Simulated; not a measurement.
# Cu2O2Cl2, a composed functional: a self-consistent calculation at fixed positions

Program: an electronic-structure code (development build), plane waves with its own PAW datasets. The cell is a known structure type with other elements put in, at an estimated volume. It was generated, and needn't be a real material.

## Input

Lengths are in Å, energies in eV and positions fractional. Keys for the starting density, mixing and convergence are left out.

```yaml
crystal:
  lattice:
    - [3.82689055, 0.0, 0.0]
    - [0.0, 3.36766332, 0.0]
    - [0.0, 0.0, 7.80685684]
  atoms:
    - { symbol: Cu, position: [0.0, 0.5, 0.097] }
    - { symbol: Cu, position: [0.5, 0.0, 0.903] }
    - { symbol: O, position: [0.0, 0.0, 0.917] }
    - { symbol: O, position: [0.5, 0.5, 0.083] }
    - { symbol: Cl, position: [0.0, 0.0, 0.305] }
    - { symbol: Cl, position: [0.5, 0.5, 0.695] }
kpoints:
  mp_grid: { grid: [5, 5, 3], shift: [0.5, 0.5, 0.5] }
magnetization:
  spin_polarized: false
scf:
  occupations: { method: fermi_dirac }
  lower_state_search: "off"
hamiltonian:
  pseudopotentials: { kind: paw }
  xc:
    exchange: { pbe: { weight: 1.0, kappa: 0.904, mu: 0.2248 } }
    correlation: pbe
basis:
  ecutwfc: 420
```

## Result

- Free energy: -16553.0079 eV per cell, -2758.8346 eV per atom (its zero depends on the PAW datasets)
- Energy extrapolated to zero smearing: -16552.8924 eV per cell
- Valence electrons: 64
- k-points at the start of the run: 18
- Spin: not polarised

Electrons near each atom are the smooth valence density's integral over a sphere (radii in Å: Cu 1.40, O 0.95, Cl 1.28). The spheres may overlap, only waves up to 11 Å⁻¹ are summed, and the values aren't ionic charges.

| Atom | Electrons |
|---|---|
| Cu 1 | 18.86 |
| Cu 2 | 18.86 |
| O 3 | 5.56 |
| O 4 | 5.56 |
| Cl 5 | 6.14 |
| Cl 6 | 6.14 |

Long-wave Fourier components of the smooth valence density, as its integral over the cell times exp(-iG·r), in electrons:

| h k l | d, Å | Re | Im |
|---|---|---|---|
| 0 0 1 | 7.807 | 35.2 | 0.00 |
| 0 0 2 | 3.903 | 8.73 | 0.00 |
| 1 0 1 | 3.436 | 0.00 | -20.2 |
| 1 0 -1 | 3.436 | 0.00 | 20.2 |
| 0 1 1 | 3.092 | 0.00 | 14.3 |
| 0 1 -1 | 3.092 | 0.00 | -14.3 |
| 1 0 2 | 2.733 | 0.00 | -15.1 |
| 1 0 -2 | 2.733 | 0.00 | 15.1 |
| 0 0 3 | 2.602 | -2.11 | 0.00 |
| 0 1 2 | 2.550 | 0.00 | 35.0 |
| 0 1 -2 | 2.550 | 0.00 | -35.0 |
| 1 1 0 | 2.528 | -13.5 | 0.00 |
| 1 -1 0 | 2.528 | -13.5 | 0.00 |
| 1 1 1 | 2.405 | -16.2 | 0.00 |

This state isn't known to be the ground state.
